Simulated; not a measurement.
# Lu4S8Mg2, PBEsol: a self-consistent calculation at fixed positions

Program: an electronic-structure code (development build), plane waves with its own PAW datasets. The cell is a slab in vacuum. It was generated, and needn't be a real material.

## Input

Lengths are in Å, energies in eV and positions fractional. Keys for the starting density, mixing and convergence are left out.

```yaml
crystal:
  lattice:
    - [10.637596, 0.0, 0.0]
    - [-0.159538, -7.551827, 0.0]
    - [0.0, 0.0, 20.15853079]
  atoms:
    - { symbol: Lu, position: [0.739966, 0.375102, 0.45255955] }
    - { symbol: Lu, position: [0.757966, 0.881077, 0.45049834] }
    - { symbol: Lu, position: [0.015224, 0.621424, 0.54548017] }
    - { symbol: Lu, position: [0.502404, 0.105827, 0.54627744] }
    - { symbol: S, position: [0.517687, 0.881735, 0.45023183] }
    - { symbol: S, position: [0.998943, 0.386297, 0.45129221] }
    - { symbol: S, position: [0.764538, 0.102955, 0.54835226] }
    - { symbol: S, position: [0.753538, 0.590513, 0.54685129] }
    - { symbol: S, position: [0.503844, 0.36102, 0.45074217] }
    - { symbol: S, position: [0.995337, 0.863011, 0.44955308] }
    - { symbol: S, position: [0.268129, 0.609343, 0.54827457] }
    - { symbol: S, position: [0.253338, 0.119932, 0.55044692] }
    - { symbol: Mg, position: [0.119266, 0.123826, 0.44956328] }
    - { symbol: Mg, position: [0.37908, 0.619163, 0.45434688] }
kpoints:
  mp_grid: { grid: [2, 3, 1], shift: [0.0, 0.5, 0.0] }
magnetization:
  spin_polarized: false
scf:
  occupations: { method: fermi_dirac }
hamiltonian:
  pseudopotentials: { kind: paw }
  xc: pbesol
basis:
  ecutwfc: 420
```

## Result

- Free energy: -69362.8373 eV per cell, -4954.4884 eV per atom (its zero depends on the PAW datasets)
- Energy extrapolated to zero smearing: -69362.7727 eV per cell
- Valence electrons: 168
- k-points at the start of the run: 4
- Spin: not polarised

Electrons near each atom are the smooth valence density's integral over a sphere (radii in Å: Lu 1.40, S 1.32, Mg 1.40). The spheres may overlap, only waves up to 11 Å⁻¹ are summed, and the values aren't ionic charges.

| Atom | Electrons |
|---|---|
| Lu 1 | 22.90 |
| Lu 2 | 22.89 |
| Lu 3 | 22.75 |
| Lu 4 | 22.77 |
| S 5 | 5.40 |
| S 6 | 5.35 |
| S 7 | 5.26 |
| S 8 | 5.28 |
| S 9 | 5.39 |
| S 10 | 5.41 |
| S 11 | 5.26 |
| S 12 | 5.19 |
| Mg 13 | 9.00 |
| Mg 14 | 9.12 |

Long-wave Fourier components of the smooth valence density, as its integral over the cell times exp(-iG·r), in electrons:

| h k l | d, Å | Re | Im |
|---|---|---|---|
| 0 0 1 | 20.159 | -159 | -6.65 |
| 1 0 0 | 10.635 | -0.46 | 33.5 |
| 0 0 2 | 10.079 | 132 | 12.1 |
| 1 0 1 | 9.406 | 11.8 | -32.1 |
| 1 0 -1 | 9.406 | -10.9 | -31.4 |
| 0 1 0 | 7.552 | 1.33 | 0.28 |
| 1 0 2 | 7.316 | -21.4 | 27.2 |
| 1 0 -2 | 7.316 | 20.5 | 26.0 |
| 0 1 1 | 7.072 | -1.38 | -0.41 |
| 0 1 -1 | 7.072 | -0.78 | -0.22 |
| 0 0 3 | 6.720 | -94.0 | -15.7 |
| 1 -1 0 | 6.220 | -24.5 | -19.3 |
| 1 1 0 | 6.097 | -20.7 | 25.1 |
| 0 1 2 | 6.044 | 1.01 | 0.50 |

This state isn't known to be the ground state.
